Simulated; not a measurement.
# Al2GaTe4, PBE: a self-consistent calculation at fixed positions

Program: an electronic-structure code (development build), plane waves with its own PAW datasets. The cell is a known structure type with other elements put in, at an estimated volume. It was generated, and needn't be a real material.

## Input

Lengths are in Å, energies in eV and positions fractional. Keys for the starting density, mixing and convergence are left out.

```yaml
crystal:
  lattice:
    - [0.0, 5.94421, 0.0]
    - [5.94421, 0.0, 0.0]
    - [2.972105, 2.972105, -6.05373]
  atoms:
    - { symbol: Al, position: [0.5, 0.5, 0.0] }
    - { symbol: Ga, position: [0.0, 0.0, 0.0] }
    - { symbol: Al, position: [0.75, 0.25, 0.5] }
    - { symbol: Te, position: [0.375, 0.375, 0.75] }
    - { symbol: Te, position: [0.625, 0.125, 0.25] }
    - { symbol: Te, position: [0.875, 0.875, 0.75] }
    - { symbol: Te, position: [0.125, 0.625, 0.25] }
kpoints:
  mp_grid: { grid: [4, 4, 3], shift: [0.0, 0.0, 0.5] }
magnetization:
  spin_polarized: false
scf:
  occupations: { method: fermi_dirac }
  lower_state_search: "off"
hamiltonian:
  pseudopotentials: { kind: paw }
  xc: pbe
basis:
  ecutwfc: 420
```

## Result

- Free energy: -32779.4778 eV per cell, -4682.7825 eV per atom (its zero depends on the PAW datasets)
- Energy extrapolated to zero smearing: -32779.4288 eV per cell
- Valence electrons: 83
- k-points at the start of the run: 26
- Spin: not polarised

Electrons near each atom are the smooth valence density's integral over a sphere (radii in Å: Al 1.40, Ga 1.40, Te 1.40). The spheres may overlap, only waves up to 11 Å⁻¹ are summed, and the values aren't ionic charges.

| Atom | Electrons |
|---|---|
| Al 1 | 2.19 |
| Ga 2 | 12.18 |
| Al 3 | 2.19 |
| Te 4 | 14.25 |
| Te 5 | 14.25 |
| Te 6 | 14.25 |
| Te 7 | 14.25 |

Long-wave Fourier components of the smooth valence density, as its integral over the cell times exp(-iG·r), in electrons:

| h k l | d, Å | Re | Im |
|---|---|---|---|
| 0 0 1 | 6.054 | 11.6 | 0.00 |
| 0 1 0 | 5.336 | 9.56 | -1.65 |
| 0 1 1 | 5.336 | 9.56 | 1.65 |
| 1 0 0 | 5.336 | 9.56 | 1.65 |
| 1 0 1 | 5.336 | 9.56 | -1.65 |
| 1 1 1 | 4.203 | 10.4 | 0.00 |
| 1 -1 0 | 4.203 | 10.4 | 0.00 |
| 1 1 0 | 3.453 | 11.3 | 42.1 |
| 1 1 2 | 3.453 | 11.3 | -42.1 |
| 1 -1 1 | 3.453 | 11.3 | 42.1 |
| 1 -1 -1 | 3.453 | 11.3 | -42.1 |
| 0 1 2 | 3.339 | 8.90 | -0.56 |
| 0 1 -1 | 3.339 | 8.90 | 0.56 |
| 1 0 2 | 3.339 | 8.91 | 0.57 |

This state isn't known to be the ground state.
